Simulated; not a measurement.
# Cu3Cr2O8, r2SCAN: a self-consistent calculation at fixed positions

Program: an electronic-structure code (development build), plane waves with its own PAW datasets. The cell is a known structure type with other elements put in, at an estimated volume. It was generated, and needn't be a real material.

## Input

Lengths are in Å, energies in eV and positions fractional. Keys for the starting density, mixing and convergence are left out.

```yaml
crystal:
  lattice:
    - [5.17801068, 0.0, 0.0]
    - [1.99215867, 4.95067041, 0.0]
    - [0.14820523, 2.41944415, 6.01222235]
  atoms:
    - { symbol: Cu, position: [0.0, 0.0, 0.0] }
    - { symbol: Cu, position: [0.2859, 0.21618, 0.31047] }
    - { symbol: Cu, position: [0.7141, 0.78382, 0.68953] }
    - { symbol: Cr, position: [0.3712, 0.3538, 0.78267] }
    - { symbol: Cr, position: [0.6288, 0.6462, 0.21733] }
    - { symbol: O, position: [0.8601, 0.313, 0.3408] }
    - { symbol: O, position: [0.1399, 0.687, 0.6592] }
    - { symbol: O, position: [0.31, 0.6289, 0.1652] }
    - { symbol: O, position: [0.69, 0.3711, 0.8348] }
    - { symbol: O, position: [0.2365, 0.1929, 0.0267] }
    - { symbol: O, position: [0.7635, 0.8071, 0.9733] }
    - { symbol: O, position: [0.386, 0.1686, 0.607] }
    - { symbol: O, position: [0.614, 0.8314, 0.393] }
kpoints:
  mp_grid: { grid: [4, 4, 3], shift: [0.0, 0.0, 0.0] }
magnetization:
  spin_polarized: false
scf:
  occupations: { method: fermi_dirac }
  lower_state_search: "off"
hamiltonian:
  pseudopotentials: { kind: paw }
  xc: r2scan
basis:
  ecutwfc: 500
```

## Result

- Free energy: -31204.5169 eV per cell, -2400.3475 eV per atom (its zero depends on the PAW datasets)
- Energy extrapolated to zero smearing: -31204.4488 eV per cell
- Valence electrons: 133
- k-points at the start of the run: 26
- Spin: not polarised

Electrons near each atom are the smooth valence density's integral over a sphere (radii in Å: Cu 1.40, Cr 1.40, O 0.95). The spheres may overlap, only waves up to 11 Å⁻¹ are summed, and the values aren't ionic charges.

| Atom | Electrons |
|---|---|
| Cu 1 | 19.02 |
| Cu 2 | 18.96 |
| Cu 3 | 18.96 |
| Cr 4 | 15.80 |
| Cr 5 | 15.80 |
| O 6 | 5.70 |
| O 7 | 5.70 |
| O 8 | 5.70 |
| O 9 | 5.70 |
| O 10 | 5.75 |
| O 11 | 5.75 |
| O 12 | 5.73 |
| O 13 | 5.73 |

Long-wave Fourier components of the smooth valence density, as its integral over the cell times exp(-iG·r), in electrons:

| h k l | d, Å | Re | Im |
|---|---|---|---|
| 0 0 1 | 6.012 | 11.4 | 0.00 |
| 1 0 0 | 4.765 | -10.8 | 0.00 |
| 0 1 0 | 4.593 | 7.39 | 0.00 |
| 0 1 1 | 4.563 | -0.84 | 0.00 |
| 1 1 0 | 4.236 | -24.4 | 0.00 |
| 1 0 -1 | 3.988 | 30.1 | 0.00 |
| 1 1 1 | 3.917 | 0.55 | 0.00 |
| 1 0 1 | 3.524 | 3.74 | 0.00 |
| 1 1 -1 | 3.137 | 49.9 | 0.00 |
| 0 1 -1 | 3.129 | 18.4 | 0.00 |
| 0 1 2 | 3.101 | 57.5 | 0.00 |
| 0 0 2 | 3.006 | -20.9 | 0.00 |
| 1 -1 -1 | 2.899 | 13.3 | 0.00 |
| 1 -1 0 | 2.804 | 55.1 | 0.00 |

This state isn't known to be the ground state.
